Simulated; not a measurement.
# Ga4Rh4, PBE: a self-consistent calculation at fixed positions

Program: an electronic-structure code (development build), plane waves with its own PAW datasets. The cell is strained, with displaced atoms. It was generated, and needn't be a real material.

## Input

Lengths are in Å, energies in eV and positions fractional. Keys for the starting density, mixing and convergence are left out.

```yaml
crystal:
  lattice:
    - [5.928587, -0.086819, 0.102501]
    - [-0.086819, 5.918205, -0.108245]
    - [0.051251, -0.054122, 3.034725]
  atoms:
    - { symbol: Ga, position: [0.999501, 0.995009, 0.97858] }
    - { symbol: Ga, position: [0.003186, 0.500622, 0.000986] }
    - { symbol: Ga, position: [0.499736, 0.995629, 0.986618] }
    - { symbol: Ga, position: [0.501164, 0.494276, 0.003181] }
    - { symbol: Rh, position: [0.247174, 0.252293, 0.492279] }
    - { symbol: Rh, position: [0.252393, 0.743086, 0.502192] }
    - { symbol: Rh, position: [0.749823, 0.251639, 0.502] }
    - { symbol: Rh, position: [0.742606, 0.746665, 0.495906] }
kpoints:
  mp_grid: { grid: [3, 3, 6], shift: [0.0, 0.5, 0.5] }
magnetization:
  spin_polarized: false
scf:
  occupations: { method: fermi_dirac }
  lower_state_search: "off"
hamiltonian:
  pseudopotentials: { kind: paw }
  xc: pbe
basis:
  ecutwfc: 420
```

## Result

- Free energy: -40748.7163 eV per cell, -5093.5895 eV per atom (its zero depends on the PAW datasets)
- Energy extrapolated to zero smearing: -40748.6794 eV per cell
- Valence electrons: 120
- k-points at the start of the run: 27
- Spin: not polarised

Electrons near each atom are the smooth valence density's integral over a sphere (radii in Å: Ga 1.40, Rh 1.40). The spheres may overlap, only waves up to 11 Å⁻¹ are summed, and the values aren't ionic charges.

| Atom | Electrons |
|---|---|
| Ga 1 | 12.45 |
| Ga 2 | 12.52 |
| Ga 3 | 12.49 |
| Ga 4 | 12.56 |
| Rh 5 | 16.63 |
| Rh 6 | 16.66 |
| Rh 7 | 16.62 |
| Rh 8 | 16.64 |

Long-wave Fourier components of the smooth valence density, as the integral over the cell of the density times exp(-iG·r), in electrons:

| h k l | d, Å | Re | Im |
|---|---|---|---|
| 1 0 0 | 5.924 | -0.68 | -0.14 |
| 0 1 0 | 5.913 | -1.34 | 0.29 |
| 1 -1 0 | 4.246 | 0.00 | 1.09 |
| 1 1 0 | 4.127 | 0.02 | -0.07 |
| 0 0 1 | 3.032 | -6.95 | 1.25 |
| 2 0 0 | 2.962 | -6.43 | -1.49 |
| 0 2 0 | 2.957 | -6.42 | 0.81 |
| 0 1 -1 | 2.738 | 1.07 | -1.89 |
| 1 0 1 | 2.736 | 0.18 | 0.46 |
| 2 -1 0 | 2.679 | 0.62 | 0.28 |
| 1 -2 0 | 2.676 | 0.81 | 0.46 |
| 1 0 -1 | 2.663 | 0.60 | -0.64 |
| 0 1 1 | 2.660 | 0.45 | 2.30 |
| 2 1 0 | 2.619 | 1.08 | 0.82 |

This state isn't known to be the ground state.
